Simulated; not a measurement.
# Ge3Lu3Ag3, PBE: a self-consistent calculation at fixed positions

Program: an electronic-structure code (development build), plane waves with its own PAW datasets. The cell is a known structure type with other elements put in, at an estimated volume. It was generated, and needn't be a real material.

## Input

Lengths are in Å, energies in eV and positions fractional. Keys for the starting density, mixing and convergence are left out.

```yaml
crystal:
  lattice:
    - [7.015818, 0.0, 0.0]
    - [-3.507909, 6.075879, 0.0]
    - [0.0, 0.0, 4.117232]
  atoms:
    - { symbol: Ge, position: [0.0, 0.0, 0.0] }
    - { symbol: Lu, position: [0.58159, 0.0, 0.0] }
    - { symbol: Lu, position: [0.41841, 0.41841, 0.0] }
    - { symbol: Lu, position: [0.0, 0.58159, 0.0] }
    - { symbol: Ge, position: [0.3333, 0.6667, 0.5] }
    - { symbol: Ge, position: [0.6667, 0.3333, 0.5] }
    - { symbol: Ag, position: [0.25011, 0.0, 0.5] }
    - { symbol: Ag, position: [0.74989, 0.74989, 0.5] }
    - { symbol: Ag, position: [0.0, 0.25011, 0.5] }
kpoints:
  mp_grid: { grid: [3, 3, 5], shift: [0.0, 0.0, 0.5] }
magnetization:
  spin_polarized: false
scf:
  occupations: { method: fermi_dirac, width: 0.0472 }
  lower_state_search: "off"
hamiltonian:
  pseudopotentials: { kind: paw }
  xc: pbe
basis:
  ecutwfc: 420
```

## Result

- Free energy: -79859.1483 eV per cell, -8873.2387 eV per atom (its zero depends on the PAW datasets)
- Energy extrapolated to zero smearing: -79859.1418 eV per cell
- Valence electrons: 174
- k-points at the start of the run: 12
- Spin: not polarised

Electrons near each atom are the smooth valence density's integral over a sphere (radii in Å: Ge 1.40, Lu 1.40, Ag 1.40). The spheres may overlap, only waves up to 11 Å⁻¹ are summed, and the values aren't ionic charges.

| Atom | Electrons |
|---|---|
| Ge 1 | 13.05 |
| Lu 2 | 22.86 |
| Lu 3 | 22.86 |
| Lu 4 | 22.86 |
| Ge 5 | 13.13 |
| Ge 6 | 13.13 |
| Ag 7 | 18.25 |
| Ag 8 | 18.25 |
| Ag 9 | 18.25 |

Long-wave Fourier components of the smooth valence density, as its integral over the cell times exp(-iG·r), in electrons:

| h k l | d, Å | Re | Im |
|---|---|---|---|
| 1 0 0 | 6.076 | 0.39 | 0.00 |
| 0 1 0 | 6.076 | 0.39 | 0.00 |
| 1 -1 0 | 6.076 | 0.37 | 0.00 |
| 0 0 1 | 4.117 | 3.29 | 0.00 |
| 1 1 0 | 3.508 | -5.08 | 6.28 |
| 1 -2 0 | 3.508 | -5.08 | 6.28 |
| 2 -1 0 | 3.508 | -5.08 | -6.28 |
| 0 1 1 | 3.408 | -6.54 | 0.00 |
| 0 1 -1 | 3.408 | -6.54 | 0.00 |
| 1 0 1 | 3.408 | -6.54 | 0.00 |
| 1 0 -1 | 3.408 | -6.54 | 0.00 |
| 1 -1 1 | 3.408 | -6.53 | 0.00 |
| 1 -1 -1 | 3.408 | -6.53 | 0.00 |
| 2 0 0 | 3.038 | 22.4 | 0.00 |

This state isn't known to be the ground state.
